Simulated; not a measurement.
# Sr2V2O6, r2SCAN: a self-consistent calculation at fixed positions

Program: an electronic-structure code (development build), plane waves with its own PAW datasets. The cell matches entry 1512118 of the Crystallography Open Database, at 0.998 times its volume per atom.

## Input

Lengths are in Å, energies in eV and positions fractional. Keys for the starting density, mixing and convergence are left out.

```yaml
crystal:
  lattice:
    - [3.83985435, 3.83985435, 0.0]
    - [3.83985435, -3.83985435, 0.0]
    - [0.0, 0.0, 3.83985435]
  atoms:
    - { symbol: Sr, position: [0.0, 0.0, 0.0] }
    - { symbol: Sr, position: [0.5, 0.5, 0.0] }
    - { symbol: V, position: [0.0, 0.5, 0.5], spin: 2.0 }
    - { symbol: V, position: [0.5, 0.0, 0.5], spin: 2.0 }
    - { symbol: O, position: [0.25, 0.25, 0.5] }
    - { symbol: O, position: [0.75, 0.75, 0.5] }
    - { symbol: O, position: [0.25, 0.75, 0.5] }
    - { symbol: O, position: [0.75, 0.25, 0.5] }
    - { symbol: O, position: [0.0, 0.5, 0.0] }
    - { symbol: O, position: [0.5, 0.0, 0.0] }
kpoints:
  mp_grid: { grid: [4, 4, 5], shift: [0.5, 0.5, 0.0] }
magnetization:
  spin_polarized: true
scf:
  occupations: { method: fermi_dirac, width: 0.015 }
hamiltonian:
  pseudopotentials: { kind: paw }
  xc: r2scan
basis:
  ecutwfc: 500
```

## Result

- Free energy: -16370.6711 eV per cell, -1637.0671 eV per atom (its zero depends on the PAW datasets)
- Energy extrapolated to zero smearing: -16370.6701 eV per cell
- Valence electrons: 82
- k-points at the start of the run: 9
- Spin: collinear
- Total spin moment of the cell: about 2.0 μB

Electrons near each atom are the smooth valence density's integral over a sphere (radii in Å: Sr 1.40, V 1.40, O 0.95). The spheres may overlap, only waves up to 11 Å⁻¹ are summed, and the values aren't ionic charges. The spin moments are the program's own, from other spheres that don't overlap.

| Atom | Electrons | Spin moment, μB |
|---|---|---|
| Sr 1 | 8.07 | 0.00 |
| Sr 2 | 8.07 | 0.00 |
| V 3 | 13.47 | 0.82 |
| V 4 | 13.47 | 0.82 |
| O 5 | 5.78 | -0.02 |
| O 6 | 5.78 | -0.02 |
| O 7 | 5.78 | -0.02 |
| O 8 | 5.78 | -0.02 |
| O 9 | 5.78 | -0.03 |
| O 10 | 5.78 | -0.03 |

Long-wave Fourier components of the smooth valence density, as its integral over the cell times exp(-iG·r), in electrons:

| h k l | d, Å | Re | Im |
|---|---|---|---|
| 0 0 1 | 3.840 | -17.3 | 0.00 |
| 1 1 0 | 3.840 | -17.2 | 0.00 |
| 1 -1 0 | 3.840 | -17.2 | 0.00 |
| 0 2 0 | 2.715 | 14.8 | 0.00 |
| 1 1 1 | 2.715 | 14.8 | 0.00 |
| 1 1 -1 | 2.715 | 14.8 | 0.00 |
| 1 -1 1 | 2.715 | 14.8 | 0.00 |
| 1 -1 -1 | 2.715 | 14.8 | 0.00 |
| 2 0 0 | 2.715 | 14.8 | 0.00 |
| 0 2 1 | 2.217 | 14.1 | 0.00 |
| 0 2 -1 | 2.217 | 14.1 | 0.00 |
| 2 0 1 | 2.217 | 14.1 | 0.00 |
| 2 0 -1 | 2.217 | 14.1 | 0.00 |
| 0 0 2 | 1.920 | 32.1 | 0.00 |

This state isn't known to be the ground state.
